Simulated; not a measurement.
# Hg4Br4Ag4S4, PBE: a self-consistent calculation at fixed positions

Program: an electronic-structure code (development build), plane waves with its own PAW datasets. The cell is strained, with displaced atoms. It was generated, and needn't be a real material.

## Input

Lengths are in Å, energies in eV and positions fractional. Keys for the starting density, mixing and convergence are left out.

```yaml
crystal:
  lattice:
    - [9.53224, -0.015366, -0.009012]
    - [-0.007423, 4.60092, 0.00598]
    - [-0.008804, 0.012092, 9.350154]
  atoms:
    - { symbol: Hg, position: [0.272601, 0.550401, 0.787] }
    - { symbol: Hg, position: [0.762651, 0.489766, 0.222237] }
    - { symbol: Br, position: [0.240964, 0.96399, 0.973763] }
    - { symbol: Br, position: [0.74607, 0.073053, 0.049247] }
    - { symbol: Br, position: [0.230885, 0.951148, 0.491794] }
    - { symbol: Br, position: [0.741664, 0.026601, 0.513271] }
    - { symbol: Ag, position: [0.078277, 0.032324, 0.225245] }
    - { symbol: Ag, position: [0.393626, 0.041665, 0.249892] }
    - { symbol: Ag, position: [0.573813, 0.972138, 0.808548] }
    - { symbol: Ag, position: [0.893306, 0.033557, 0.811395] }
    - { symbol: S, position: [0.024725, 0.422592, 0.756068] }
    - { symbol: S, position: [0.489532, 0.454304, 0.72094] }
    - { symbol: S, position: [0.506676, 0.463776, 0.249634] }
    - { symbol: S, position: [0.006592, 0.51379, 0.248867] }
    - { symbol: Hg, position: [0.004428, 0.532551, 0.489971] }
    - { symbol: Hg, position: [0.503927, 0.519257, 0.527445] }
kpoints:
  mp_grid: { grid: [2, 4, 2], shift: [0.0, 0.0, 0.0] }
magnetization:
  spin_polarized: false
scf:
  occupations: { method: fermi_dirac, width: 0.0921 }
  lower_state_search: "off"
hamiltonian:
  pseudopotentials: { kind: paw }
  xc: pbe
basis:
  ecutwfc: 420
```

## Result

- Free energy: -100355.2149 eV per cell, -6272.2009 eV per atom (its zero depends on the PAW datasets)
- Energy extrapolated to zero smearing: -100355.2140 eV per cell
- Valence electrons: 208
- k-points at the start of the run: 12
- Spin: not polarised

Electrons near each atom are the smooth valence density's integral over a sphere (radii in Å: Hg 1.40, Br 1.40, Ag 1.40, S 1.32). The spheres may overlap, only waves up to 11 Å⁻¹ are summed, and the values aren't ionic charges.

| Atom | Electrons |
|---|---|
| Hg 1 | 18.77 |
| Hg 2 | 18.70 |
| Br 3 | 6.09 |
| Br 4 | 6.16 |
| Br 5 | 6.08 |
| Br 6 | 6.02 |
| Ag 7 | 18.09 |
| Ag 8 | 18.09 |
| Ag 9 | 17.93 |
| Ag 10 | 18.06 |
| S 11 | 5.41 |
| S 12 | 6.74 |
| S 13 | 5.42 |
| S 14 | 5.64 |
| Hg 15 | 18.64 |
| Hg 16 | 19.18 |

Long-wave Fourier components of the smooth valence density, as its integral over the cell times exp(-iG·r), in electrons:

| h k l | d, Å | Re | Im |
|---|---|---|---|
| 1 0 0 | 9.532 | -0.80 | -1.52 |
| 0 0 1 | 9.350 | -14.8 | -1.27 |
| 1 0 -1 | 6.681 | 0.37 | 15.6 |
| 1 0 1 | 6.669 | 4.06 | -6.83 |
| 2 0 0 | 4.766 | 24.0 | 6.42 |
| 0 0 2 | 4.675 | -50.8 | 12.2 |
| 0 1 0 | 4.601 | 0.95 | -2.87 |
| 2 0 -1 | 4.250 | -29.3 | 0.61 |
| 2 0 1 | 4.243 | -32.8 | 5.35 |
| 1 0 -2 | 4.200 | -1.46 | 1.00 |
| 1 0 2 | 4.194 | 6.67 | 6.60 |
| 1 -1 0 | 4.149 | -5.81 | 2.76 |
| 1 1 0 | 4.138 | 8.86 | -3.50 |
| 0 1 1 | 4.132 | 26.6 | -8.23 |

This state isn't known to be the ground state.
